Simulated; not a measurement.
# Rb2Pa2F12, r2SCAN: a self-consistent calculation at fixed positions

Program: an electronic-structure code (development build), plane waves with its own PAW datasets. The cell is strained, with displaced atoms. It was generated, and needn't be a real material.

## Input

Lengths are in Å, energies in eV and positions fractional. Keys for the starting density, mixing and convergence are left out.

```yaml
crystal:
  lattice:
    - [4.208596, 6.003911, 0.02952]
    - [4.151745, -5.965861, -0.147794]
    - [0.086127, -0.08642, -5.708439]
  atoms:
    - { symbol: Rb, position: [0.258678, 0.768853, 0.562939] }
    - { symbol: Rb, position: [0.759367, 0.271732, 0.462802] }
    - { symbol: Pa, position: [0.496353, 0.991751, 0.997969] }
    - { symbol: Pa, position: [0.98833, 0.5107, 0.997478] }
    - { symbol: F, position: [0.431605, 0.567732, 0.848799] }
    - { symbol: F, position: [0.076803, 0.943877, 0.829295] }
    - { symbol: F, position: [0.576943, 0.440301, 0.137504] }
    - { symbol: F, position: [0.910886, 0.074329, 0.160136] }
    - { symbol: F, position: [0.692026, 0.914049, 0.801833] }
    - { symbol: F, position: [0.806544, 0.575278, 0.758402] }
    - { symbol: F, position: [0.932035, 0.67036, 0.253064] }
    - { symbol: F, position: [0.596455, 0.81961, 0.258357] }
    - { symbol: F, position: [0.326575, 0.088443, 0.253696] }
    - { symbol: F, position: [0.163477, 0.417468, 0.2665] }
    - { symbol: F, position: [0.084974, 0.334596, 0.748913] }
    - { symbol: F, position: [0.438957, 0.204011, 0.724125] }
kpoints:
  mp_grid: { grid: [3, 3, 3], shift: [0.5, 0.0, 0.5] }
magnetization:
  spin_polarized: false
scf:
  occupations: { method: fermi_dirac }
  lower_state_search: "off"
hamiltonian:
  pseudopotentials: { kind: paw }
  xc: r2scan
basis:
  ecutwfc: 500
```

## Result

- Free energy: -43597.3334 eV per cell, -2724.8333 eV per atom (its zero depends on the PAW datasets)
- Energy extrapolated to zero smearing: -43597.2829 eV per cell
- Valence electrons: 128
- k-points at the start of the run: 14
- Spin: not polarised

Electrons near each atom are the smooth valence density's integral over a sphere (radii in Å: Rb 1.40, Pa 1.40, F 0.96). The spheres may overlap, only waves up to 11 Å⁻¹ are summed, and the values aren't ionic charges.

| Atom | Electrons |
|---|---|
| Rb 1 | 7.51 |
| Rb 2 | 7.52 |
| Pa 3 | 9.59 |
| Pa 4 | 9.73 |
| F 5 | 6.57 |
| F 6 | 6.59 |
| F 7 | 6.57 |
| F 8 | 6.59 |
| F 9 | 6.69 |
| F 10 | 6.71 |
| F 11 | 6.73 |
| F 12 | 6.66 |
| F 13 | 6.65 |
| F 14 | 6.65 |
| F 15 | 6.65 |
| F 16 | 6.64 |

Long-wave Fourier components of the smooth valence density, as the integral over the cell of the density times exp(-iG·r), in electrons:

| h k l | d, Å | Re | Im |
|---|---|---|---|
| 1 0 0 | 6.884 | 0.05 | 2.76 |
| 0 1 0 | 6.820 | -2.41 | 0.03 |
| 1 -1 0 | 5.983 | -11.6 | -1.27 |
| 0 0 1 | 5.705 | 20.0 | 1.48 |
| 0 1 1 | 4.467 | -1.42 | 2.17 |
| 1 0 1 | 4.407 | 1.72 | 2.51 |
| 1 0 -1 | 4.378 | -4.25 | 5.26 |
| 0 1 -1 | 4.290 | 2.07 | 3.66 |
| 1 -1 -1 | 4.192 | 4.48 | 0.67 |
| 1 1 0 | 4.179 | -17.8 | -1.66 |
| 1 -1 1 | 4.068 | 7.50 | 3.73 |
| 2 -1 0 | 3.614 | -3.82 | 2.56 |
| 1 -2 0 | 3.586 | 1.89 | 2.02 |
| 2 0 0 | 3.442 | 13.1 | -0.31 |

This state isn't known to be the ground state.
